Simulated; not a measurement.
# Eu2Si4, r2SCAN +U: a self-consistent calculation at fixed positions

Program: an electronic-structure code (development build), plane waves with its own PAW datasets. The cell is strained, with displaced atoms. It was generated, and needn't be a real material.

## Input

Lengths are in Å, energies in eV and positions fractional. Keys for the starting density, mixing and convergence are left out.

```yaml
crystal:
  lattice:
    - [0.079887, 4.251676, 0.048993]
    - [4.46162, 0.079887, -0.082586]
    - [2.401713, 2.088093, -6.919449]
  atoms:
    - { symbol: Eu, position: [0.996195, 0.014064, 0.008103], spin: 7.0 }
    - { symbol: Eu, position: [0.73087, 0.243323, 0.507612], spin: -7.0 }
    - { symbol: Si, position: [0.414902, 0.412148, 0.177979] }
    - { symbol: Si, position: [0.161964, 0.641132, 0.683225] }
    - { symbol: Si, position: [0.340441, 0.853826, 0.323831] }
    - { symbol: Si, position: [0.587317, 0.595738, 0.831782] }
kpoints:
  mp_grid: { grid: [5, 4, 3], shift: [0.0, 0.0, 0.0] }
magnetization:
  spin_polarized: true
scf:
  occupations: { method: gaussian, width: 0.0534 }
hamiltonian:
  pseudopotentials: { kind: paw }
  xc: r2scan
  hubbard: { projectors: atomic, sites: [{ species: Eu, l: f, u_eff: 3.95 }] }
basis:
  ecutwfc: 500
```

## Result

- Free energy: -20119.1335 eV per cell, -3353.1889 eV per atom (its zero depends on the PAW datasets)
- Energy extrapolated to zero smearing: -20119.1328 eV per cell
- Valence electrons: 50
- k-points at the start of the run: 31
- Spin: collinear
- Total spin moment of the cell: about 0.0 μB

Electrons near each atom are the smooth valence density's integral over a sphere (radii in Å: Eu 1.40, Si 1.40). The spheres may overlap, only waves up to 11 Å⁻¹ are summed, and the values aren't ionic charges. The spin moments are the program's own, from other spheres that don't overlap.

| Atom | Electrons | Spin moment, μB |
|---|---|---|
| Eu 1 | 14.91 | 6.86 |
| Eu 2 | 14.89 | -6.87 |
| Si 3 | 3.43 | -0.01 |
| Si 4 | 3.46 | 0.01 |
| Si 5 | 3.39 | 0.01 |
| Si 6 | 3.50 | -0.01 |

Long-wave Fourier components of the smooth valence density, as the integral over the cell of the density times exp(-iG·r), in electrons:

| h k l | d, Å | Re | Im |
|---|---|---|---|
| 0 0 1 | 6.898 | 0.24 | -0.09 |
| 0 1 1 | 4.289 | 8.67 | 7.09 |
| 0 1 0 | 4.194 | 9.29 | -10.1 |
| 1 0 0 | 4.088 | 7.24 | 9.00 |
| 1 0 1 | 4.034 | 9.71 | -8.94 |
| 0 0 2 | 3.449 | 17.9 | -1.96 |
| 0 1 2 | 3.263 | 9.75 | -12.5 |
| 1 0 -1 | 3.158 | 12.0 | -9.54 |
| 0 1 -1 | 3.141 | 9.38 | 10.2 |
| 1 1 1 | 3.134 | 0.02 | -2.45 |
| 1 0 2 | 3.084 | 9.80 | 9.44 |
| 1 -1 0 | 3.019 | -0.01 | 0.42 |
| 1 1 2 | 2.863 | 20.5 | -1.04 |
| 1 1 0 | 2.844 | 19.8 | 0.89 |

This state isn't known to be the ground state.
